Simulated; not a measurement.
# Eu2As2Ag2P, a composed functional: a self-consistent calculation at fixed positions

Program: an electronic-structure code (development build), plane waves with its own PAW datasets. The cell is a crystal's, with a point defect. It was generated, and needn't be a real material.

## Input

Lengths are in Å, energies in eV and positions fractional. Keys for the starting density, mixing and convergence are left out.

```yaml
crystal:
  lattice:
    - [2.398167, 4.209178, 0.042544]
    - [-2.338189, 4.17455, 0.096077]
    - [-0.096101, 0.143674, 8.496772]
  atoms:
    - { symbol: Eu, position: [0.987423, 0.031263, 0.01546] }
    - { symbol: Eu, position: [0.024543, 0.988065, 0.49245] }
    - { symbol: As, position: [0.353897, 0.321511, 0.263159] }
    - { symbol: As, position: [0.63802, 0.655704, 0.752909] }
    - { symbol: Ag, position: [0.391156, 0.329109, 0.755533] }
    - { symbol: Ag, position: [0.58904, 0.662401, 0.267604] }
    - { symbol: P, position: [0.384631, 0.373861, 0.501514] }
kpoints:
  mp_grid: { grid: [4, 5, 2], shift: [0.0, 0.5, 0.0] }
magnetization:
  spin_polarized: false
scf:
  occupations: { method: fermi_dirac }
  lower_state_search: "off"
hamiltonian:
  pseudopotentials: { kind: paw }
  xc: { exchange: { rpbe: 0.74, slater: 0.26 }, correlation: pbe }
basis:
  ecutwfc: 420
```

## Result

- Free energy: -42896.4116 eV per cell, -6128.0588 eV per atom (its zero depends on the PAW datasets)
- Energy extrapolated to zero smearing: -42895.5266 eV per cell
- Valence electrons: 107
- k-points at the start of the run: 22
- Spin: not polarised

Electrons near each atom are the smooth valence density's integral over a sphere (radii in Å: Eu 1.40, As 1.40, Ag 1.40, P 1.39). The spheres may overlap, only waves up to 11 Å⁻¹ are summed, and the values aren't ionic charges.

| Atom | Electrons |
|---|---|
| Eu 1 | 14.62 |
| Eu 2 | 14.89 |
| As 3 | 14.38 |
| As 4 | 13.95 |
| Ag 5 | 18.34 |
| Ag 6 | 18.14 |
| P 7 | 5.39 |

Long-wave Fourier components of the smooth valence density, as its integral over the cell times exp(-iG·r), in electrons:

| h k l | d, Å | Re | Im |
|---|---|---|---|
| 0 0 1 | 8.492 | -6.80 | -2.01 |
| 0 0 2 | 4.246 | -26.6 | 5.57 |
| 1 1 0 | 4.190 | 12.9 | -0.58 |
| 1 0 0 | 4.149 | -17.8 | -4.74 |
| 0 1 0 | 4.096 | -5.16 | -4.69 |
| 1 1 1 | 3.808 | -7.67 | -4.35 |
| 0 1 1 | 3.743 | 7.50 | -4.45 |
| 1 0 -1 | 3.733 | 4.38 | 5.34 |
| 1 0 1 | 3.723 | 2.34 | 3.00 |
| 1 1 -1 | 3.708 | 7.50 | 0.12 |
| 0 1 -1 | 3.638 | -2.54 | 0.47 |
| 1 1 2 | 3.034 | 29.7 | -1.11 |
| 0 1 2 | 3.003 | 39.0 | -4.90 |
| 1 0 -2 | 2.973 | 49.4 | 4.90 |

This state isn't known to be the ground state.
